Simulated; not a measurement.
# Bi8Pb4Te7S8, r2SCAN: a self-consistent calculation at fixed positions

Program: an electronic-structure code (development build), plane waves with its own PAW datasets. The cell is a crystal's, with a point defect. It was generated, and needn't be a real material.

## Input

Lengths are in Å, energies in eV and positions fractional. Keys for the starting density, mixing and convergence are left out.

```yaml
crystal:
  lattice:
    - [6.374082, 3.733654, 0.007262]
    - [-2.164294, 3.802243, 0.149596]
    - [1.676422, 2.073796, 25.256665]
  atoms:
    - { symbol: Bi, position: [0.044469, 0.966414, 0.809886] }
    - { symbol: Bi, position: [0.570529, 0.460575, 0.809253] }
    - { symbol: Bi, position: [0.423759, 0.437653, 0.200928] }
    - { symbol: Bi, position: [0.953524, 0.039599, 0.194249] }
    - { symbol: Bi, position: [0.3427, 0.47909, 0.436817] }
    - { symbol: Bi, position: [0.861744, 0.028884, 0.43913] }
    - { symbol: Bi, position: [0.154899, 0.03878, 0.562218] }
    - { symbol: Bi, position: [0.654179, 0.495308, 0.569713] }
    - { symbol: Pb, position: [0.332662, 0.049759, 0.937373] }
    - { symbol: Pb, position: [0.836469, 0.503611, 0.926204] }
    - { symbol: Pb, position: [0.139074, 0.48907, 0.053079] }
    - { symbol: Pb, position: [0.671446, 0.954565, 0.065915] }
    - { symbol: Te, position: [0.422776, 0.961576, 0.746937] }
    - { symbol: Te, position: [0.907835, 0.472291, 0.753161] }
    - { symbol: Te, position: [0.076895, 0.499629, 0.263627] }
    - { symbol: Te, position: [0.586235, 0.985441, 0.254934] }
    - { symbol: Te, position: [0.187246, 0.977694, 0.370981] }
    - { symbol: Te, position: [0.247245, 0.530805, 0.627361] }
    - { symbol: Te, position: [0.809321, 0.010056, 0.634644] }
    - { symbol: S, position: [0.25858, 0.51208, 0.866473] }
    - { symbol: S, position: [0.716273, 0.93941, 0.876501] }
    - { symbol: S, position: [0.300018, 0.021053, 0.129244] }
    - { symbol: S, position: [0.787538, 0.480712, 0.121508] }
    - { symbol: S, position: [0.020428, 0.062757, 0.990106] }
    - { symbol: S, position: [0.479045, 0.51358, 0.00066] }
    - { symbol: S, position: [0.993061, 0.555098, 0.495732] }
    - { symbol: S, position: [0.445035, 0.996437, 0.489672] }
kpoints:
  mp_grid: { grid: [3, 4, 1], shift: [0.5, 0.0, 0.0] }
magnetization:
  spin_polarized: false
scf:
  occupations: { method: fermi_dirac }
  lower_state_search: "off"
hamiltonian:
  pseudopotentials: { kind: paw }
  xc: r2scan
basis:
  ecutwfc: 500
```

## Result

- Free energy: -203186.9660 eV per cell, -7525.4432 eV per atom (its zero depends on the PAW datasets)
- Energy extrapolated to zero smearing: -203186.8853 eV per cell
- Valence electrons: 336
- k-points at the start of the run: 7
- Spin: not polarised

Electrons near each atom are the smooth valence density's integral over a sphere (radii in Å: Bi 1.40, Pb 1.40, Te 1.40, S 1.32). The spheres may overlap, only waves up to 11 Å⁻¹ are summed, and the values aren't ionic charges.

| Atom | Electrons |
|---|---|
| Bi 1 | 12.75 |
| Bi 2 | 12.82 |
| Bi 3 | 12.76 |
| Bi 4 | 12.67 |
| Bi 5 | 12.74 |
| Bi 6 | 12.70 |
| Bi 7 | 12.79 |
| Bi 8 | 12.66 |
| Pb 9 | 11.96 |
| Pb 10 | 11.97 |
| Pb 11 | 11.89 |
| Pb 12 | 11.86 |
| Te 13 | 14.11 |
| Te 14 | 14.25 |
| Te 15 | 14.10 |
| Te 16 | 14.20 |
| Te 17 | 14.14 |
| Te 18 | 14.12 |
| Te 19 | 14.06 |
| S 20 | 5.35 |
| S 21 | 5.41 |
| S 22 | 5.22 |
| S 23 | 5.30 |
| S 24 | 5.37 |
| S 25 | 5.26 |
| S 26 | 5.25 |
| S 27 | 5.34 |

Long-wave Fourier components of the smooth valence density, as its integral over the cell times exp(-iG·r), in electrons:

| h k l | d, Å | Re | Im |
|---|---|---|---|
| 0 0 1 | 25.207 | -0.94 | 13.4 |
| 0 0 2 | 12.604 | -9.18 | -6.95 |
| 0 0 3 | 8.402 | -24.6 | 12.4 |
| 1 0 0 | 7.351 | 14.3 | -15.4 |
| 1 0 1 | 7.251 | -21.2 | 11.7 |
| 1 0 -1 | 6.877 | 6.54 | 14.6 |
| 1 0 2 | 6.641 | 15.6 | -3.76 |
| 0 0 4 | 6.302 | 17.8 | -2.19 |
| 1 0 -2 | 6.094 | -10.2 | -8.27 |
| 1 0 3 | 5.824 | 3.45 | -13.8 |
| 1 0 -3 | 5.280 | 10.1 | -9.96 |
| 0 0 5 | 5.042 | 49.6 | -19.7 |
| 1 0 4 | 5.036 | -5.54 | 1.75 |
| 1 0 -4 | 4.567 | -10.7 | 8.25 |

This state isn't known to be the ground state.
